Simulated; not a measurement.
# Ga2Sr4, r2SCAN: a self-consistent calculation at fixed positions

Program: an electronic-structure code (development build), plane waves with its own PAW datasets. The cell is a known structure type with other elements put in, at an estimated volume. It was generated, and needn't be a real material.

## Input

Lengths are in Å, energies in eV and positions fractional. Keys for the starting density, mixing and convergence are left out.

```yaml
crystal:
  lattice:
    - [0.0, 0.0, 6.041514]
    - [3.817315, -3.817315, 3.020757]
    - [3.817315, 3.817315, -3.020757]
  atoms:
    - { symbol: Ga, position: [0.25, 0.0, 0.0] }
    - { symbol: Ga, position: [0.75, 0.0, 0.0] }
    - { symbol: Sr, position: [0.66, 0.5, 0.82] }
    - { symbol: Sr, position: [0.16, 0.18, 0.5] }
    - { symbol: Sr, position: [0.34, 0.5, 0.18] }
    - { symbol: Sr, position: [0.84, 0.82, 0.5] }
kpoints:
  mp_grid: { grid: [4, 4, 4], shift: [0.0, 0.0, 0.0] }
magnetization:
  spin_polarized: false
scf:
  occupations: { method: fermi_dirac }
  lower_state_search: "off"
hamiltonian:
  pseudopotentials: { kind: paw }
  xc: r2scan
basis:
  ecutwfc: 500
```

## Result

- Free energy: -21800.9872 eV per cell, -3633.4979 eV per atom (its zero depends on the PAW datasets)
- Energy extrapolated to zero smearing: -21800.8832 eV per cell
- Valence electrons: 66
- k-points at the start of the run: 13
- Spin: not polarised

Electrons near each atom are the smooth valence density's integral over a sphere (radii in Å: Ga 1.40, Sr 1.40). The spheres may overlap, only waves up to 11 Å⁻¹ are summed, and the values aren't ionic charges.

| Atom | Electrons |
|---|---|
| Ga 1 | 12.02 |
| Ga 2 | 12.02 |
| Sr 3 | 8.13 |
| Sr 4 | 8.13 |
| Sr 5 | 8.13 |
| Sr 6 | 8.13 |

Long-wave Fourier components of the smooth valence density, as its integral over the cell times exp(-iG·r), in electrons:

| h k l | d, Å | Re | Im |
|---|---|---|---|
| 0 0 1 | 5.399 | 14.6 | 0.00 |
| 0 1 0 | 5.399 | 14.6 | 0.00 |
| 0 1 1 | 3.817 | 10.5 | 0.00 |
| 0 1 -1 | 3.817 | 10.5 | 0.00 |
| 1 0 1 | 2.973 | -14.0 | 0.00 |
| 1 0 -2 | 2.973 | 14.0 | 0.00 |
| 1 1 1 | 2.973 | 14.0 | 0.00 |
| 1 1 -2 | 2.973 | -14.0 | 0.00 |
| 1 2 0 | 2.973 | -14.0 | 0.00 |
| 1 2 -1 | 2.973 | 14.0 | 0.00 |
| 1 -1 0 | 2.973 | 14.0 | 0.00 |
| 1 -1 -1 | 2.973 | -14.0 | 0.00 |
| 0 0 2 | 2.699 | 19.6 | 0.00 |
| 0 2 0 | 2.699 | 19.6 | 0.00 |

This state isn't known to be the ground state.
